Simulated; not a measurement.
# Cu2Nd4Ni4, PBE +U: a self-consistent calculation at fixed positions

Program: an electronic-structure code (development build), plane waves with its own PAW datasets. The cell is a known structure type with other elements put in, at an estimated volume. It was generated, and needn't be a real material.

## Input

Lengths are in Å, energies in eV and positions fractional. Keys for the starting density, mixing and convergence are left out.

```yaml
crystal:
  lattice:
    - [7.18096021, 0.0, 0.0]
    - [0.0, 7.18096021, 0.0]
    - [0.0, 0.0, 3.61811857]
  atoms:
    - { symbol: Cu, position: [0.0, 0.0, 0.0] }
    - { symbol: Cu, position: [0.5, 0.5, 0.0] }
    - { symbol: Nd, position: [0.17621, 0.67621, 0.5] }
    - { symbol: Nd, position: [0.32379, 0.17621, 0.5] }
    - { symbol: Nd, position: [0.82379, 0.32379, 0.5] }
    - { symbol: Nd, position: [0.67621, 0.82379, 0.5] }
    - { symbol: Ni, position: [0.3815, 0.8815, 0.0] }
    - { symbol: Ni, position: [0.1185, 0.3815, 0.0] }
    - { symbol: Ni, position: [0.6185, 0.1185, 0.0] }
    - { symbol: Ni, position: [0.8815, 0.6185, 0.0] }
kpoints:
  mp_grid: { grid: [3, 3, 5], shift: [0.0, 0.0, 0.0] }
magnetization:
  spin_polarized: true
scf:
  occupations: { method: fermi_dirac }
hamiltonian:
  pseudopotentials: { kind: paw }
  xc: pbe
  hubbard:
    projectors: all-electron-ortho-atomic
    sites:
      - { species: Cu, l: d, u_eff: 1.46 }
      - { species: Nd, l: f, u_eff: 6.18 }
      - { species: Ni, l: d, u_eff: 6.87 }
basis:
  ecutwfc: 420
```

## Result

- Free energy: -65919.7160 eV per cell, -6591.9716 eV per atom (its zero depends on the PAW datasets)
- Energy extrapolated to zero smearing: -65919.6143 eV per cell
- Valence electrons: 166
- k-points at the start of the run: 23 (the crystal's symmetry wasn't imposed)
- Spin: collinear
- Total spin moment of the cell: about 12.9 μB

Electrons near each atom are the smooth valence density's integral over a sphere (radii in Å: Cu 1.40, Nd 1.40, Ni 1.38). The spheres may overlap, only waves up to 11 Å⁻¹ are summed, and the values aren't ionic charges. The spin moments are the program's own, from other spheres that don't overlap.

| Atom | Electrons | Spin moment, μB |
|---|---|---|
| Cu 1 | 18.32 | 0.01 |
| Cu 2 | 18.32 | 0.01 |
| Nd 3 | 11.60 | 3.01 |
| Nd 4 | 11.60 | 3.01 |
| Nd 5 | 11.60 | 3.01 |
| Nd 6 | 11.60 | 3.01 |
| Ni 7 | 17.87 | -0.03 |
| Ni 8 | 17.87 | -0.03 |
| Ni 9 | 17.87 | -0.03 |
| Ni 10 | 17.87 | -0.03 |

Long-wave Fourier components of the smooth valence density, as its integral over the cell times exp(-iG·r), in electrons:

| h k l | d, Å | Re | Im |
|---|---|---|---|
| 1 1 0 | 5.078 | -9.15 | 0.00 |
| 1 -1 0 | 5.078 | -9.15 | 0.00 |
| 0 0 1 | 3.618 | 59.1 | -0.01 |
| 0 2 0 | 3.591 | 17.2 | 0.00 |
| 2 0 0 | 3.591 | 17.2 | 0.00 |
| 1 2 0 | 3.211 | 18.2 | 0.00 |
| 1 -2 0 | 3.211 | -18.2 | 0.00 |
| 2 1 0 | 3.211 | -18.2 | 0.00 |
| 2 -1 0 | 3.211 | 18.2 | 0.00 |
| 1 1 1 | 2.947 | 4.52 | 0.00 |
| 1 1 -1 | 2.947 | 4.52 | 0.00 |
| 1 -1 1 | 2.947 | 4.52 | 0.00 |
| 1 -1 -1 | 2.947 | 4.52 | 0.00 |
| 0 2 1 | 2.549 | 43.2 | 0.00 |

This state isn't known to be the ground state. An open f shell has many self-consistent states, and a run often ends in a higher one.
